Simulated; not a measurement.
# Au4I4, a composed functional: a self-consistent calculation at fixed positions

Program: an electronic-structure code (development build), plane waves with its own PAW datasets. The cell is strained, with displaced atoms. It was generated, and needn't be a real material.

## Input

Lengths are in Å, energies in eV and positions fractional. Keys for the starting density, mixing and convergence are left out.

```yaml
crystal:
  lattice:
    - [4.439508, 0.012662, -0.026158]
    - [0.012662, 4.273428, -0.034758]
    - [-0.082563, -0.109707, 14.110754]
  atoms:
    - { symbol: Au, position: [0.028578, 0.006563, 0.009745] }
    - { symbol: Au, position: [0.487155, 0.014732, 0.502942] }
    - { symbol: Au, position: [0.496005, 0.479348, 0.001484] }
    - { symbol: Au, position: [0.99484, 0.492822, 0.499147] }
    - { symbol: I, position: [0.236159, 0.243667, 0.154751] }
    - { symbol: I, position: [0.243082, 0.248949, 0.656627] }
    - { symbol: I, position: [0.770669, 0.777455, 0.352545] }
    - { symbol: I, position: [0.756378, 0.759112, 0.839058] }
kpoints:
  mp_grid: { grid: [2, 3, 1], shift: [0, 0, 0] }
magnetization:
  spin_polarized: false
scf:
  occupations: { method: fermi_dirac, width: 0.0381 }
hamiltonian:
  pseudopotentials: { kind: paw }
  xc: { preset: r2scan0, exx: 0.374 }
basis:
  ecutwfc: 500
```

## Result

The hybrid ran on the mesh above. Its free energy and density were then corrected to a 4×4×2 mesh, by adding the change that an r2SCAN run showed between the two meshes.

- Free energy: -82749.8937 eV per cell, -10343.7367 eV per atom (its zero depends on the PAW datasets)
- Valence electrons: 144
- k-points at the start of the run: 4
- Spin: not polarised

Electrons near each atom are the smooth valence density's integral over a sphere (radii in Å: Au 1.40, I 1.40). The spheres may overlap, only waves up to 11 Å⁻¹ are summed, and the values aren't ionic charges.

| Atom | Electrons |
|---|---|
| Au 1 | 17.87 |
| Au 2 | 17.83 |
| Au 3 | 17.73 |
| Au 4 | 17.82 |
| I 5 | 15.18 |
| I 6 | 15.10 |
| I 7 | 15.12 |
| I 8 | 15.03 |

Long-wave Fourier components of the smooth valence density, as its integral over the cell times exp(-iG·r), in electrons:

| h k l | d, Å | Re | Im |
|---|---|---|---|
| 0 0 1 | 14.109 | -1.03 | -0.14 |
| 0 0 2 | 7.054 | 46.5 | -2.75 |
| 0 0 3 | 4.703 | -0.98 | -6.43 |
| 1 0 0 | 4.439 | 3.70 | -3.83 |
| 0 1 0 | 4.273 | 3.57 | -4.74 |
| 1 0 -1 | 4.249 | 0.00 | -0.78 |
| 1 0 1 | 4.221 | -1.43 | -5.64 |
| 0 1 -1 | 4.108 | 0.12 | 0.49 |
| 0 1 1 | 4.072 | -1.22 | -3.22 |
| 1 0 -2 | 3.777 | 43.0 | -2.78 |
| 1 0 2 | 3.738 | -45.7 | -3.32 |
| 0 1 -2 | 3.681 | 42.5 | -3.72 |
| 0 1 2 | 3.629 | -44.2 | -3.76 |
| 0 0 4 | 3.527 | 19.3 | -3.62 |

This state isn't known to be the ground state.
